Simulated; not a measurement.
# Co2Sc4, r2SCAN: a self-consistent calculation at fixed positions

Program: an electronic-structure code (development build), plane waves with its own PAW datasets. The cell is strained, with displaced atoms. It was generated, and needn't be a real material.

## Input

Lengths are in Å, energies in eV and positions fractional. Keys for the starting density, mixing and convergence are left out.

```yaml
crystal:
  lattice:
    - [-3.115554, 3.098857, 2.704095]
    - [3.128872, -3.124342, 2.748141]
    - [3.08806, 3.096848, -2.733023]
  atoms:
    - { symbol: Co, position: [0.268387, 0.25449, 0.00518] }
    - { symbol: Co, position: [0.735753, 0.757512, 0.001529] }
    - { symbol: Sc, position: [0.680603, 0.168602, 0.845567] }
    - { symbol: Sc, position: [0.184784, 0.343775, 0.4925] }
    - { symbol: Sc, position: [0.334796, 0.822955, 0.164308] }
    - { symbol: Sc, position: [0.846694, 0.677484, 0.498745] }
kpoints:
  mp_grid: { grid: [5, 5, 4], shift: [0.5, 0.0, 0.0] }
magnetization:
  spin_polarized: false
scf:
  occupations: { method: fermi_dirac }
  lower_state_search: "off"
hamiltonian:
  pseudopotentials: { kind: paw }
  xc: r2scan
basis:
  ecutwfc: 500
```

## Result

- Free energy: -18826.1489 eV per cell, -3137.6915 eV per atom (its zero depends on the PAW datasets)
- Energy extrapolated to zero smearing: -18826.0474 eV per cell
- Valence electrons: 78
- k-points at the start of the run: 51
- Spin: not polarised

Electrons near each atom are the smooth valence density's integral over a sphere (radii in Å: Co 1.39, Sc 1.40). The spheres may overlap, only waves up to 11 Å⁻¹ are summed, and the values aren't ionic charges.

| Atom | Electrons |
|---|---|
| Co 1 | 16.84 |
| Co 2 | 16.84 |
| Sc 3 | 9.67 |
| Sc 4 | 9.69 |
| Sc 5 | 9.67 |
| Sc 6 | 9.67 |

Long-wave Fourier components of the smooth valence density, as its integral over the cell times exp(-iG·r), in electrons:

| h k l | d, Å | Re | Im |
|---|---|---|---|
| 1 -1 0 | 4.408 | 21.3 | 1.71 |
| 0 0 1 | 4.369 | 21.9 | -1.36 |
| 0 1 -1 | 4.112 | 0.96 | -1.24 |
| 0 1 0 | 4.109 | -0.22 | 0.72 |
| 1 0 -1 | 4.089 | -2.19 | 0.79 |
| 1 0 0 | 4.074 | -2.66 | -0.37 |
| 1 -1 -1 | 3.108 | 11.8 | 1.91 |
| 1 -1 1 | 3.098 | 12.1 | 0.87 |
| 1 1 -1 | 2.726 | -1.07 | -1.41 |
| 1 -2 0 | 2.491 | -12.7 | 0.31 |
| 1 -2 1 | 2.489 | 18.7 | 0.08 |
| 2 -1 -1 | 2.474 | -20.0 | 1.95 |
| 0 1 -2 | 2.471 | -15.2 | -0.23 |
| 0 1 1 | 2.469 | 15.4 | -0.24 |

This state isn't known to be the ground state.
